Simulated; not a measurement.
# ZrB12, PBE: a self-consistent calculation at fixed positions

Program: an electronic-structure code (development build), plane waves with its own PAW datasets. The cell is disordered. It was generated, and needn't be a real material.

## Input

Lengths are in Å, energies in eV and positions fractional. Keys for the starting density, mixing and convergence are left out.

```yaml
crystal:
  lattice:
    - [3.925795, 0.975122, 3.374188]
    - [0.830545, 4.583028, -0.194929]
    - [-1.394941, 0.169006, 4.736091]
  atoms:
    - { symbol: Zr, position: [0.691983, 0.644013, 0.51421] }
    - { symbol: B, position: [0.388743, 0.314025, 0.57888] }
    - { symbol: B, position: [0.215467, 0.679545, 0.483162] }
    - { symbol: B, position: [0.229941, 0.368544, 0.212038] }
    - { symbol: B, position: [0.955529, 0.013871, 0.423478] }
    - { symbol: B, position: [0.562731, 0.196395, 0.835103] }
    - { symbol: B, position: [0.627399, 0.298118, 0.16841] }
    - { symbol: B, position: [0.918064, 0.266904, 0.756227] }
    - { symbol: B, position: [0.327676, 0.017531, 0.369168] }
    - { symbol: B, position: [0.802929, 0.868814, 0.920509] }
    - { symbol: B, position: [0.052828, 0.505091, 0.948813] }
    - { symbol: B, position: [0.476085, 0.670566, 0.067132] }
    - { symbol: B, position: [0.028578, 0.058982, 0.026575] }
kpoints:
  mp_grid: { grid: [4, 4, 4], shift: [0.5, 0.0, 0.0] }
magnetization:
  spin_polarized: false
scf:
  occupations: { method: fermi_dirac }
  lower_state_search: "off"
hamiltonian:
  pseudopotentials: { kind: paw }
  xc: pbe
basis:
  ecutwfc: 420
```

## Result

- Free energy: -6044.1204 eV per cell, -464.9323 eV per atom (its zero depends on the PAW datasets)
- Energy extrapolated to zero smearing: -6044.0553 eV per cell
- Valence electrons: 48
- k-points at the start of the run: 32
- Spin: not polarised

Electrons near each atom are the smooth valence density's integral over a sphere (radii in Å: Zr 1.40, B 1.15). The spheres may overlap, only waves up to 11 Å⁻¹ are summed, and the values aren't ionic charges.

| Atom | Electrons |
|---|---|
| Zr 1 | 10.33 |
| B 2 | 3.20 |
| B 3 | 3.13 |
| B 4 | 3.15 |
| B 5 | 3.05 |
| B 6 | 3.16 |
| B 7 | 3.29 |
| B 8 | 3.16 |
| B 9 | 3.19 |
| B 10 | 3.01 |
| B 11 | 2.94 |
| B 12 | 2.92 |
| B 13 | 2.90 |

Long-wave Fourier components of the smooth valence density, as its integral over the cell times exp(-iG·r), in electrons:

| h k l | d, Å | Re | Im |
|---|---|---|---|
| 1 0 0 | 4.515 | -1.83 | 5.11 |
| 0 0 1 | 4.415 | -5.22 | -0.47 |
| 0 1 0 | 4.374 | -4.00 | 1.34 |
| 1 0 1 | 4.240 | -0.73 | -1.52 |
| 1 1 0 | 3.872 | -1.19 | -2.90 |
| 0 1 -1 | 3.474 | 2.46 | -4.62 |
| 1 1 1 | 3.261 | 1.57 | 3.53 |
| 1 -1 1 | 2.866 | -5.24 | 2.70 |
| 0 1 1 | 2.836 | 2.81 | -4.82 |
| 1 -1 0 | 2.712 | 5.80 | -0.54 |
| 1 1 -1 | 2.654 | 2.36 | 4.96 |
| 1 0 -1 | 2.625 | 4.76 | -2.49 |
| 2 0 1 | 2.515 | 5.00 | 1.94 |
| 2 1 1 | 2.486 | -4.60 | 2.11 |

This state isn't known to be the ground state.
